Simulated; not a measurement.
# B2O2Cl2, a composed functional: a self-consistent calculation at fixed positions

Program: an electronic-structure code (development build), plane waves with its own PAW datasets. The cell is a known structure type with other elements put in, at an estimated volume. It was generated, and needn't be a real material.

## Input

Lengths are in Å, energies in eV and positions fractional. Keys for the starting density, mixing and convergence are left out.

```yaml
crystal:
  lattice:
    - [3.409089, 0.0, 0.0]
    - [0.0, 3.399672, 0.0]
    - [0.0, 0.0, 7.223126]
  atoms:
    - { symbol: B, position: [0.0, 0.5, 0.07] }
    - { symbol: B, position: [0.5, 0.0, 0.93] }
    - { symbol: O, position: [0.0, 0.0, 0.94] }
    - { symbol: O, position: [0.5, 0.5, 0.06] }
    - { symbol: Cl, position: [0.0, 0.0, 0.3] }
    - { symbol: Cl, position: [0.5, 0.5, 0.7] }
kpoints:
  mp_grid: { grid: [5, 5, 3], shift: [0.5, 0.0, 0.0] }
magnetization:
  spin_polarized: false
scf:
  occupations: { method: fermi_dirac }
  lower_state_search: "off"
hamiltonian:
  pseudopotentials: { kind: paw }
  xc: { exchange: slater, correlation: pbe }
basis:
  ecutwfc: 420
```

## Result

- Free energy: -3435.2147 eV per cell, -572.5358 eV per atom (its zero depends on the PAW datasets)
- Energy extrapolated to zero smearing: -3435.1916 eV per cell
- Valence electrons: 32
- k-points at the start of the run: 18
- Spin: not polarised

Electrons near each atom are the smooth valence density's integral over a sphere (radii in Å: B 1.15, O 0.95, Cl 1.28). The spheres may overlap, only waves up to 11 Å⁻¹ are summed, and the values aren't ionic charges.

| Atom | Electrons |
|---|---|
| B 1 | 2.54 |
| B 2 | 2.54 |
| O 3 | 5.62 |
| O 4 | 5.62 |
| Cl 5 | 6.05 |
| Cl 6 | 6.05 |

Long-wave Fourier components of the smooth valence density, as its integral over the cell times exp(-iG·r), in electrons:

| h k l | d, Å | Re | Im |
|---|---|---|---|
| 0 0 1 | 7.223 | 11.0 | 0.00 |
| 0 0 2 | 3.612 | 1.66 | 0.00 |
| 1 0 1 | 3.083 | 0.00 | -4.40 |
| 1 0 -1 | 3.083 | 0.00 | 4.40 |
| 0 1 1 | 3.076 | 0.00 | -2.62 |
| 0 1 -1 | 3.076 | 0.00 | 2.62 |
| 1 0 2 | 2.479 | 0.00 | 6.74 |
| 1 0 -2 | 2.479 | 0.00 | -6.74 |
| 0 1 2 | 2.475 | 0.00 | 9.01 |
| 0 1 -2 | 2.475 | 0.00 | -9.01 |
| 0 0 3 | 2.408 | 6.95 | 0.00 |
| 1 1 0 | 2.407 | 10.7 | 0.00 |
| 1 -1 0 | 2.407 | 10.7 | 0.00 |
| 1 1 1 | 2.284 | 4.30 | 0.00 |

This state isn't known to be the ground state.
